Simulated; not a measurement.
# La3In, r2SCAN: a self-consistent calculation at fixed positions

Program: an electronic-structure code (development build), plane waves with its own PAW datasets. The cell is a known structure type with other elements put in, at an estimated volume, with no exact symmetry. It was generated, and needn't be a real material.

## Input

Lengths are in Å, energies in eV and positions fractional. Keys for the starting density, mixing and convergence are left out.

```yaml
crystal:
  lattice:
    - [5.04177556, 0.04930341, 0.00016411]
    - [0.04930341, 5.03388221, -0.02298458]
    - [0.00016411, -0.02298458, 4.98393136]
  atoms:
    - { symbol: La, position: [0.963531, 0.489332, 0.53497] }
    - { symbol: La, position: [0.481238, 0.98159, 0.490577] }
    - { symbol: La, position: [0.483001, 0.462442, 0.971124] }
    - { symbol: In, position: [0.015746, 0.984528, 0.042565] }
kpoints:
  mp_grid: { grid: [4, 4, 4], shift: [0.0, 0.5, 0.5] }
magnetization:
  spin_polarized: false
scf:
  occupations: { method: fermi_dirac }
  lower_state_search: "off"
hamiltonian:
  pseudopotentials: { kind: paw }
  xc: r2scan
basis:
  ecutwfc: 500
```

## Result

- Free energy: -24407.2832 eV per cell, -6101.8208 eV per atom (its zero depends on the PAW datasets)
- Energy extrapolated to zero smearing: -24407.2136 eV per cell
- Valence electrons: 46
- k-points at the start of the run: 32
- Spin: not polarised

Electrons near each atom are the smooth valence density's integral over a sphere (radii in Å: La 1.40, In 1.40). The spheres may overlap, only waves up to 11 Å⁻¹ are summed, and the values aren't ionic charges.

| Atom | Electrons |
|---|---|
| La 1 | 8.31 |
| La 2 | 8.31 |
| La 3 | 8.32 |
| In 4 | 11.53 |

Long-wave Fourier components of the smooth valence density, as its integral over the cell times exp(-iG·r), in electrons:

| h k l | d, Å | Re | Im |
|---|---|---|---|
| 1 0 0 | 5.041 | 3.03 | -1.04 |
| 0 1 0 | 5.033 | 3.32 | -0.35 |
| 0 0 1 | 4.984 | 2.88 | -0.29 |
| 1 1 0 | 3.597 | 3.71 | -0.99 |
| 0 1 -1 | 3.558 | 2.88 | 4.00 |
| 1 0 1 | 3.545 | 3.19 | -3.73 |
| 1 0 -1 | 3.544 | 4.03 | -0.05 |
| 1 -1 0 | 3.527 | 3.53 | -3.16 |
| 0 1 1 | 3.525 | 3.98 | -5.15 |
| 1 1 -1 | 2.926 | 17.8 | 5.04 |
| 1 1 1 | 2.908 | 17.5 | 1.26 |
| 1 -1 1 | 2.888 | 17.5 | -3.03 |
| 1 -1 -1 | 2.870 | 17.6 | 0.54 |
| 2 0 0 | 2.521 | 14.1 | 1.21 |

This state isn't known to be the ground state.
